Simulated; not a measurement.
# Nd4Au2P4O2, r2SCAN: a self-consistent calculation at fixed positions

Program: an electronic-structure code (development build), plane waves with its own PAW datasets. The cell matches entry 4333897 of the Crystallography Open Database, at 1.018 times its volume per atom.

## Input

Lengths are in Å, energies in eV and positions fractional. Keys for the starting density, mixing and convergence are left out.

```yaml
crystal:
  lattice:
    - [0.0, 4.23432, 0.0]
    - [7.555422, -2.11716, 0.0]
    - [-1.002875, 2.11716, -7.506041]
  atoms:
    - { symbol: Nd, position: [0.13227, 0.95199, 0.68745] }
    - { symbol: Nd, position: [0.86773, 0.04801, 0.31255] }
    - { symbol: Nd, position: [0.17372, 0.61602, 0.26858] }
    - { symbol: Nd, position: [0.82628, 0.38398, 0.73142] }
    - { symbol: Au, position: [0.41175, 0.6975, 0.874] }
    - { symbol: Au, position: [0.58825, 0.3025, 0.126] }
    - { symbol: P, position: [0.1488, 0.2684, 0.9708] }
    - { symbol: P, position: [0.8512, 0.7316, 0.0292] }
    - { symbol: P, position: [0.5492, 0.6454, 0.547] }
    - { symbol: P, position: [0.4508, 0.3546, 0.453] }
    - { symbol: O, position: [0.28, 0.929, 0.369] }
    - { symbol: O, position: [0.72, 0.071, 0.631] }
kpoints:
  mp_grid: { grid: [5, 3, 3], shift: [0.5, 0.5, 0.0] }
magnetization:
  spin_polarized: false
scf:
  occupations: { method: fermi_dirac }
  lower_state_search: standard
hamiltonian:
  pseudopotentials: { kind: paw }
  xc: r2scan
basis:
  ecutwfc: 500
```

## Result

- Free energy: -59887.6344 eV per cell, -4990.6362 eV per atom (its zero depends on the PAW datasets)
- Energy extrapolated to zero smearing: -59886.9452 eV per cell
- Valence electrons: 126
- k-points at the start of the run: 23
- Spin: not polarised

Electrons near each atom are the smooth valence density's integral over a sphere (radii in Å: Nd 1.40, Au 1.40, P 1.39, O 0.95). The spheres may overlap, only waves up to 11 Å⁻¹ are summed, and the values aren't ionic charges.

| Atom | Electrons |
|---|---|
| Nd 1 | 11.49 |
| Nd 2 | 11.49 |
| Nd 3 | 11.51 |
| Nd 4 | 11.51 |
| Au 5 | 18.09 |
| Au 6 | 18.09 |
| P 7 | 4.71 |
| P 8 | 4.71 |
| P 9 | 4.73 |
| P 10 | 4.73 |
| O 11 | 5.70 |
| O 12 | 5.70 |

Long-wave Fourier components of the smooth valence density, as its integral over the cell times exp(-iG·r), in electrons:

| h k l | d, Å | Re | Im |
|---|---|---|---|
| 0 0 1 | 7.506 | 4.94 | 0.00 |
| 0 1 0 | 7.489 | -2.06 | 0.00 |
| 0 1 -1 | 5.692 | -6.42 | 0.00 |
| 0 1 1 | 4.982 | -26.4 | 0.00 |
| 1 0 0 | 3.969 | -8.36 | 0.00 |
| 1 -1 1 | 3.969 | -8.33 | 0.00 |
| 1 0 1 | 3.897 | -12.5 | 0.00 |
| 1 -1 0 | 3.897 | -12.5 | 0.00 |
| 0 0 2 | 3.753 | -19.5 | 0.00 |
| 0 2 0 | 3.744 | -6.51 | 0.00 |
| 0 1 -2 | 3.549 | 21.9 | 0.00 |
| 0 2 -1 | 3.543 | -22.2 | 0.00 |
| 1 0 -1 | 3.217 | -11.9 | 0.00 |
| 1 -1 2 | 3.217 | -11.9 | 0.00 |

This state isn't known to be the ground state.
